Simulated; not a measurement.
# PrBRh3, PBE: a self-consistent calculation at fixed positions

Program: an electronic-structure code (development build), plane waves with its own PAW datasets. The cell is strained, with displaced atoms. It was generated, and needn't be a real material.

## Input

Lengths are in Å, energies in eV and positions fractional. Keys for the starting density, mixing and convergence are left out.

```yaml
crystal:
  lattice:
    - [4.130179, 0.014085, -0.038683]
    - [0.014085, 4.054169, -0.031947]
    - [-0.038683, -0.031947, 4.154397]
  atoms:
    - { symbol: Pr, position: [0.948642, 0.024657, 0.00639] }
    - { symbol: B, position: [0.507013, 0.520649, 0.507668] }
    - { symbol: Rh, position: [0.065479, 0.482974, 0.502772] }
    - { symbol: Rh, position: [0.468563, 0.034953, 0.504823] }
    - { symbol: Rh, position: [0.543824, 0.539576, 0.017835] }
kpoints:
  mp_grid: { grid: [4, 5, 4], shift: [0.5, 0.5, 0.0] }
magnetization:
  spin_polarized: false
scf:
  occupations: { method: fermi_dirac }
  lower_state_search: "off"
hamiltonian:
  pseudopotentials: { kind: paw }
  xc: pbe
basis:
  ecutwfc: 420
```

## Result

- Free energy: -26300.7299 eV per cell, -5260.1460 eV per atom (its zero depends on the PAW datasets)
- Energy extrapolated to zero smearing: -26300.5535 eV per cell
- Valence electrons: 67
- k-points at the start of the run: 40
- Spin: not polarised

Electrons near each atom are the smooth valence density's integral over a sphere (radii in Å: Pr 1.40, B 1.15, Rh 1.40). The spheres may overlap, only waves up to 11 Å⁻¹ are summed, and the values aren't ionic charges.

| Atom | Electrons |
|---|---|
| Pr 1 | 10.75 |
| B 2 | 3.84 |
| Rh 3 | 16.82 |
| Rh 4 | 16.78 |
| Rh 5 | 16.69 |

Long-wave Fourier components of the smooth valence density, as the integral over the cell of the density times exp(-iG·r), in electrons:

| h k l | d, Å | Re | Im |
|---|---|---|---|
| 0 0 1 | 4.154 | -7.17 | -1.09 |
| 1 0 0 | 4.130 | -7.85 | -1.64 |
| 0 1 0 | 4.054 | -6.97 | -2.02 |
| 1 0 -1 | 2.956 | -3.47 | 10.2 |
| 0 1 -1 | 2.924 | -3.65 | 4.00 |
| 1 1 0 | 2.903 | -4.84 | -1.15 |
| 1 0 1 | 2.902 | -2.46 | 11.5 |
| 1 -1 0 | 2.883 | -2.18 | 3.24 |
| 0 1 1 | 2.879 | -3.02 | 5.92 |
| 1 1 -1 | 2.407 | 27.4 | -4.99 |
| 1 -1 -1 | 2.371 | 25.6 | 1.95 |
| 1 -1 1 | 2.366 | 25.7 | -0.86 |
| 1 1 1 | 2.353 | 25.6 | -7.49 |
| 0 0 2 | 2.077 | 24.2 | -2.52 |

This state isn't known to be the ground state. Spin polarisation was switched off, and a magnetic state may lie much lower.
